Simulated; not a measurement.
# Bi2IGa4Ti, PBEsol: a self-consistent calculation at fixed positions

Program: an electronic-structure code (development build), plane waves with its own PAW datasets. The cell is a known structure type with other elements put in, then strained and with its atoms displaced. It was generated, and needn't be a real material.

## Input

Lengths are in Å, energies in eV and positions fractional. Keys for the starting density, mixing and convergence are left out.

```yaml
crystal:
  lattice:
    - [3.936578, 0.002904, 0.007197]
    - [0.002904, 4.052069, -0.035685]
    - [0.017744, -0.087974, 9.826609]
  atoms:
    - { symbol: Bi, position: [0.510894, 0.498182, 0.742053] }
    - { symbol: Bi, position: [0.494183, 0.503987, 0.253835] }
    - { symbol: I, position: [0.989541, 0.003643, 0.498747] }
    - { symbol: Ga, position: [0.498615, 0.996094, 0.858369] }
    - { symbol: Ga, position: [0.004954, 0.509341, 0.86029] }
    - { symbol: Ga, position: [0.464952, 0.014925, 0.146048] }
    - { symbol: Ga, position: [0.982626, 0.517887, 0.135046] }
    - { symbol: Ti, position: [0.989202, 0.000147, 0.007061] }
kpoints:
  mp_grid: { grid: [5, 5, 2], shift: [0.0, 0.0, 0.0] }
magnetization:
  spin_polarized: false
scf:
  occupations: { method: fermi_dirac }
  lower_state_search: "off"
hamiltonian:
  pseudopotentials: { kind: paw }
  xc: pbesol
basis:
  ecutwfc: 420
```

## Result

- Free energy: -49351.0976 eV per cell, -6168.8872 eV per atom (its zero depends on the PAW datasets)
- Energy extrapolated to zero smearing: -49351.0180 eV per cell
- Valence electrons: 111
- k-points at the start of the run: 26
- Spin: not polarised

Electrons near each atom are the smooth valence density's integral over a sphere (radii in Å: Bi 1.40, I 1.40, Ga 1.40, Ti 1.40). The spheres may overlap, only waves up to 11 Å⁻¹ are summed, and the values aren't ionic charges.

| Atom | Electrons |
|---|---|
| Bi 1 | 13.45 |
| Bi 2 | 13.50 |
| I 3 | 15.04 |
| Ga 4 | 12.84 |
| Ga 5 | 12.93 |
| Ga 6 | 12.99 |
| Ga 7 | 13.03 |
| Ti 8 | 11.69 |

Long-wave Fourier components of the smooth valence density, as its integral over the cell times exp(-iG·r), in electrons:

| h k l | d, Å | Re | Im |
|---|---|---|---|
| 0 0 1 | 9.825 | 25.8 | -0.62 |
| 0 0 2 | 4.913 | -7.86 | -1.20 |
| 0 1 0 | 4.052 | 1.20 | 0.92 |
| 1 0 0 | 3.937 | 1.38 | 0.18 |
| 0 1 -1 | 3.769 | -3.03 | 1.85 |
| 0 1 1 | 3.722 | -3.41 | 0.14 |
| 1 0 1 | 3.659 | -3.40 | -1.34 |
| 1 0 -1 | 3.650 | -0.25 | -0.85 |
| 0 0 3 | 3.275 | -34.7 | -1.23 |
| 0 1 -2 | 3.153 | 33.8 | -0.51 |
| 0 1 2 | 3.099 | 32.1 | -0.27 |
| 1 0 2 | 3.078 | 34.8 | 0.92 |
| 1 0 -2 | 3.067 | 35.7 | 1.83 |
| 1 1 0 | 2.825 | -3.76 | -0.04 |

This state isn't known to be the ground state.
